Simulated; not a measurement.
# Ge2YbRh2, PBE: a self-consistent calculation at fixed positions

Program: an electronic-structure code (development build), plane waves with its own PAW datasets. The cell is disordered. It was generated, and needn't be a real material.

## Input

Lengths are in Å, energies in eV and positions fractional. Keys for the starting density, mixing and convergence are left out.

```yaml
crystal:
  lattice:
    - [3.704924, 0.263927, -0.579706]
    - [1.036643, 4.566011, -0.531408]
    - [0.41315, -0.150797, 5.254913]
  atoms:
    - { symbol: Ge, position: [0.156762, 0.282606, 0.487935] }
    - { symbol: Ge, position: [0.020502, 0.366971, 0.975553] }
    - { symbol: Yb, position: [0.767001, 0.852184, 0.704754] }
    - { symbol: Rh, position: [0.373332, 0.639965, 0.274276] }
    - { symbol: Rh, position: [0.709236, 0.069754, 0.224325] }
kpoints:
  mp_grid: { grid: [5, 4, 4], shift: [0.5, 0.5, 0.0] }
magnetization:
  spin_polarized: false
scf:
  occupations: { method: fermi_dirac }
  lower_state_search: "off"
hamiltonian:
  pseudopotentials: { kind: paw }
  xc: pbe
basis:
  ecutwfc: 420
```

## Result

- Free energy: -35192.1192 eV per cell, -7038.4238 eV per atom (its zero depends on the PAW datasets)
- Energy extrapolated to zero smearing: -35192.0319 eV per cell
- Valence electrons: 86
- k-points at the start of the run: 40
- Spin: not polarised

Electrons near each atom are the smooth valence density's integral over a sphere (radii in Å: Ge 1.40, Yb 1.40, Rh 1.40). The spheres may overlap, only waves up to 11 Å⁻¹ are summed, and the values aren't ionic charges.

| Atom | Electrons |
|---|---|
| Ge 1 | 13.29 |
| Ge 2 | 13.09 |
| Yb 3 | 22.23 |
| Rh 4 | 16.37 |
| Rh 5 | 16.50 |

Long-wave Fourier components of the smooth valence density, as its integral over the cell times exp(-iG·r), in electrons:

| h k l | d, Å | Re | Im |
|---|---|---|---|
| 0 0 1 | 5.228 | -5.81 | -7.83 |
| 0 1 0 | 4.467 | 5.35 | 0.65 |
| 0 1 -1 | 3.586 | 4.32 | -9.94 |
| 1 0 0 | 3.580 | 6.68 | 10.9 |
| 1 1 0 | 3.312 | -16.3 | 11.9 |
| 0 1 1 | 3.234 | -13.6 | 2.44 |
| 1 0 -1 | 3.016 | 17.9 | -7.83 |
| 1 1 -1 | 2.960 | 4.25 | 20.4 |
| 1 0 1 | 2.896 | -8.92 | 17.4 |
| 1 1 1 | 2.660 | 2.81 | -26.0 |
| 0 0 2 | 2.614 | -13.1 | -4.16 |
| 1 -1 0 | 2.461 | 6.90 | 35.9 |
| 0 1 -2 | 2.366 | -22.0 | -15.5 |
| 1 -1 1 | 2.251 | -7.36 | 14.4 |

This state isn't known to be the ground state.
